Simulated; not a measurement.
# In, PBE: a self-consistent calculation at fixed positions

Program: an electronic-structure code (development build), plane waves with its own PAW datasets. The system is an isolated atom, molecule or cluster in a periodic box.

## Input

Lengths are in Å, energies in eV and positions fractional. Keys for the starting density, mixing and convergence are left out.

```yaml
crystal:
  lattice:
    - [9.311106, 0.0, 0.0]
    - [0.0, 10.652957, 0.0]
    - [0.0, 0.0, 10.480737]
  atoms:
    - { symbol: In, position: [0.712556, 0.011062, 0.921958] }
kpoints:
  mp_grid: { grid: [1, 1, 1], shift: [0.0, 0.0, 0.0] }
magnetization:
  spin_polarized: false
scf:
  occupations: { method: fermi_dirac, width: 0.0368 }
  lower_state_search: "off"
hamiltonian:
  pseudopotentials: { kind: paw }
  xc: pbe
basis:
  ecutwfc: 420
```

## Result

- Free energy: -5595.3860 eV per cell, -5595.3860 eV per atom (its zero depends on the PAW datasets)
- Energy extrapolated to zero smearing: -5595.3364 eV per cell
- Valence electrons: 13
- k-points at the start of the run: 1
- Spin: not polarised

Electrons near each atom are the smooth valence density's integral over a sphere (radii in Å: In 1.40). The spheres may overlap, only waves up to 11 Å⁻¹ are summed, and the values aren't ionic charges.

| Atom | Electrons |
|---|---|
| In 1 | 11.24 |

Long-wave Fourier components of the smooth valence density, as its integral over the cell times exp(-iG·r), in electrons:

| h k l | d, Å | Re | Im |
|---|---|---|---|
| 0 1 0 | 10.653 | 12.2 | -0.85 |
| 0 0 1 | 10.481 | 10.8 | 5.76 |
| 1 0 0 | 9.311 | -2.81 | 11.7 |
| 0 1 1 | 7.471 | 10.6 | 4.74 |
| 0 1 -1 | 7.471 | 9.82 | -6.16 |
| 1 1 0 | 7.011 | -1.89 | 11.3 |
| 1 -1 0 | 7.011 | -3.44 | 10.9 |
| 1 0 1 | 6.961 | -7.59 | 8.55 |
| 1 0 -1 | 6.961 | 2.89 | 11.1 |
| 1 1 1 | 5.827 | -6.63 | 8.62 |
| 1 1 -1 | 5.827 | 3.47 | 10.3 |
| 1 -1 1 | 5.827 | -7.77 | 7.61 |
| 1 -1 -1 | 5.827 | 2.01 | 10.7 |
| 0 2 0 | 5.327 | 10.4 | -1.46 |

This state isn't known to be the ground state.
